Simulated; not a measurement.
# TbAg2Si2, r2SCAN: a self-consistent calculation at fixed positions

Program: an electronic-structure code (development build), plane waves with its own PAW datasets. The cell is a known structure type with other elements put in, then strained and with its atoms displaced. It was generated, and needn't be a real material.

## Input

Lengths are in Å, energies in eV and positions fractional. Keys for the starting density, mixing and convergence are left out.

```yaml
crystal:
  lattice:
    - [0.027211, 4.307131, -0.015626]
    - [4.269547, 0.027211, 0.028411]
    - [2.112555, 2.186874, -5.365059]
  atoms:
    - { symbol: Tb, position: [0.009134, 0.989376, 0.00844] }
    - { symbol: Ag, position: [0.754064, 0.242411, 0.511048] }
    - { symbol: Ag, position: [0.250122, 0.750706, 0.501091] }
    - { symbol: Si, position: [0.386276, 0.366851, 0.247393] }
    - { symbol: Si, position: [0.614103, 0.62052, 0.754984] }
kpoints:
  mp_grid: { grid: [5, 5, 4], shift: [0.0, 0.5, 0.0] }
magnetization:
  spin_polarized: false
scf:
  occupations: { method: fermi_dirac }
  lower_state_search: standard
hamiltonian:
  pseudopotentials: { kind: paw }
  xc: r2scan
basis:
  ecutwfc: 500
```

## Result

- Free energy: -26438.9841 eV per cell, -5287.7968 eV per atom (its zero depends on the PAW datasets)
- Energy extrapolated to zero smearing: -26438.9004 eV per cell
- Valence electrons: 65
- k-points at the start of the run: 51
- Spin: not polarised

Electrons near each atom are the smooth valence density's integral over a sphere (radii in Å: Tb 1.40, Ag 1.40, Si 1.40). The spheres may overlap, only waves up to 11 Å⁻¹ are summed, and the values aren't ionic charges.

| Atom | Electrons |
|---|---|
| Tb 1 | 16.69 |
| Ag 2 | 18.31 |
| Ag 3 | 18.31 |
| Si 4 | 3.36 |
| Si 5 | 3.39 |

Long-wave Fourier components of the smooth valence density, as its integral over the cell times exp(-iG·r), in electrons:

| h k l | d, Å | Re | Im |
|---|---|---|---|
| 0 0 1 | 5.371 | -17.1 | 0.42 |
| 1 0 1 | 4.008 | 9.82 | -1.45 |
| 1 0 0 | 3.987 | 11.2 | -0.81 |
| 0 1 0 | 3.986 | 11.8 | 0.83 |
| 0 1 1 | 3.949 | 11.1 | 0.10 |
| 1 1 1 | 3.051 | -11.7 | 0.32 |
| 1 -1 0 | 3.013 | -11.7 | -0.64 |
| 1 0 2 | 2.764 | 13.6 | -1.95 |
| 0 1 -1 | 2.762 | 10.5 | 1.27 |
| 1 0 -1 | 2.743 | 12.2 | -0.03 |
| 0 1 2 | 2.725 | 10.8 | -0.35 |
| 0 0 2 | 2.686 | 32.0 | -2.86 |
| 1 1 0 | 2.658 | 33.5 | 0.29 |
| 1 1 2 | 2.648 | 33.1 | -2.56 |

This state isn't known to be the ground state.
